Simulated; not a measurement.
# Si, PBE: a self-consistent calculation at fixed positions

Program: an electronic-structure code (development build), plane waves with its own PAW datasets. The system is an isolated atom, molecule or cluster in a periodic box.

## Input

Lengths are in Å, energies in eV and positions fractional. Keys for the starting density, mixing and convergence are left out.

```yaml
crystal:
  lattice:
    - [11.064322, 0.0, 0.0]
    - [0.0, 10.199158, 0.0]
    - [0.0, 0.0, 8.423282]
  atoms:
    - { symbol: Si, position: [0.542147, 0.926175, 0.866332] }
kpoints:
  mp_grid: { grid: [1, 1, 1], shift: [0.0, 0.0, 0.0] }
magnetization:
  spin_polarized: false
scf:
  occupations: { method: fermi_dirac, width: 0.0555 }
  lower_state_search: "off"
hamiltonian:
  pseudopotentials: { kind: paw }
  xc: pbe
basis:
  ecutwfc: 420
```

## Result

- Free energy: -630.6024 eV per cell, -630.6024 eV per atom (its zero depends on the PAW datasets)
- Energy extrapolated to zero smearing: -630.4964 eV per cell
- Valence electrons: 4
- k-points at the start of the run: 1
- Spin: not polarised

Electrons near each atom are the smooth valence density's integral over a sphere (radii in Å: Si 1.40). The spheres may overlap, only waves up to 11 Å⁻¹ are summed, and the values aren't ionic charges.

| Atom | Electrons |
|---|---|
| Si 1 | 2.54 |

Long-wave Fourier components of the smooth valence density, as its integral over the cell times exp(-iG·r), in electrons:

| h k l | d, Å | Re | Im |
|---|---|---|---|
| 1 0 0 | 11.064 | -3.46 | 0.94 |
| 0 1 0 | 10.199 | 3.14 | 1.57 |
| 0 0 1 | 8.423 | 2.22 | 2.47 |
| 1 1 0 | 7.499 | -3.09 | -0.62 |
| 1 -1 0 | 7.499 | -2.35 | 2.10 |
| 1 0 1 | 6.702 | -2.50 | -1.62 |
| 1 0 -1 | 6.702 | -1.34 | 2.66 |
| 0 1 1 | 6.495 | 0.77 | 2.82 |
| 0 1 -1 | 6.495 | 2.72 | -1.07 |
| 1 1 1 | 5.601 | -1.33 | -2.27 |
| 1 1 -1 | 5.601 | -2.11 | 1.57 |
| 1 -1 1 | 5.601 | -2.62 | -0.29 |
| 1 -1 -1 | 5.601 | -0.01 | 2.63 |
| 2 0 0 | 5.532 | 2.24 | -1.31 |

This state isn't known to be the ground state.
